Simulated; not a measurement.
# Au2Tl2Br8, a composed functional: a self-consistent calculation at fixed positions

Program: an electronic-structure code (development build), plane waves with its own PAW datasets. The cell is a known structure type with other elements put in, then strained and with its atoms displaced. It was generated, and needn't be a real material.

## Input

Lengths are in Å, energies in eV and positions fractional. Keys for the starting density, mixing and convergence are left out.

```yaml
crystal:
  lattice:
    - [-0.014449, 6.187971, -0.027046]
    - [6.457426, -3.109238, 0.039341]
    - [2.087246, 0.038922, -10.252249]
  atoms:
    - { symbol: Au, position: [0.973092, 0.478116, 0.495365] }
    - { symbol: Au, position: [0.486981, 0.46175, 0.999011] }
    - { symbol: Tl, position: [0.206523, 0.972255, 0.757843] }
    - { symbol: Tl, position: [0.776061, 0.993987, 0.25045] }
    - { symbol: Br, position: [0.782738, 0.123361, 0.551769] }
    - { symbol: Br, position: [0.64655, 0.846063, 0.910196] }
    - { symbol: Br, position: [0.190621, 0.858411, 0.441406] }
    - { symbol: Br, position: [0.317315, 0.11484, 0.081081] }
    - { symbol: Br, position: [0.746554, 0.578026, 0.621478] }
    - { symbol: Br, position: [0.191122, 0.473689, 0.849134] }
    - { symbol: Br, position: [0.266621, 0.44363, 0.345327] }
    - { symbol: Br, position: [0.768422, 0.55839, 0.139062] }
kpoints:
  mp_grid: { grid: [3, 3, 2], shift: [0.0, 0.5, 0.0] }
magnetization:
  spin_polarized: false
scf:
  occupations: { method: fermi_dirac }
  lower_state_search: "off"
hamiltonian:
  pseudopotentials: { kind: paw }
  xc: { exchange: { rpw86: 0.3, b88: 0.7 }, correlation: lda }
basis:
  ecutwfc: 420
```

## Result

- Free energy: -72515.4697 eV per cell, -6042.9558 eV per atom (its zero depends on the PAW datasets)
- Energy extrapolated to zero smearing: -72515.4688 eV per cell
- Valence electrons: 120
- k-points at the start of the run: 10
- Spin: not polarised

Electrons near each atom are the smooth valence density's integral over a sphere (radii in Å: Au 1.40, Tl 1.40, Br 1.40). The spheres may overlap, only waves up to 11 Å⁻¹ are summed, and the values aren't ionic charges.

| Atom | Electrons |
|---|---|
| Au 1 | 18.14 |
| Au 2 | 18.23 |
| Tl 3 | 11.09 |
| Tl 4 | 11.09 |
| Br 5 | 6.29 |
| Br 6 | 6.10 |
| Br 7 | 6.15 |
| Br 8 | 6.30 |
| Br 9 | 6.20 |
| Br 10 | 6.12 |
| Br 11 | 6.07 |
| Br 12 | 6.30 |

Long-wave Fourier components of the smooth valence density, as its integral over the cell times exp(-iG·r), in electrons:

| h k l | d, Å | Re | Im |
|---|---|---|---|
| 0 0 1 | 10.260 | -0.91 | -0.96 |
| 0 1 0 | 6.326 | -17.4 | -0.81 |
| 0 1 1 | 5.927 | -4.03 | -0.98 |
| 1 -1 0 | 5.572 | 5.90 | -3.11 |
| 1 0 0 | 5.545 | 3.82 | 1.58 |
| 0 0 2 | 5.130 | 20.1 | 2.29 |
| 1 0 1 | 5.081 | -24.5 | -4.68 |
| 1 -1 -1 | 5.066 | 25.1 | 0.09 |
| 0 1 -1 | 4.968 | 3.78 | -1.52 |
| 1 -1 1 | 4.743 | 45.4 | -4.29 |
| 1 0 -1 | 4.698 | -46.5 | -6.41 |
| 0 1 2 | 4.431 | -40.5 | -7.48 |
| 1 0 2 | 3.954 | 11.0 | 4.24 |
| 1 -1 -2 | 3.931 | 11.3 | -2.43 |

This state isn't known to be the ground state.
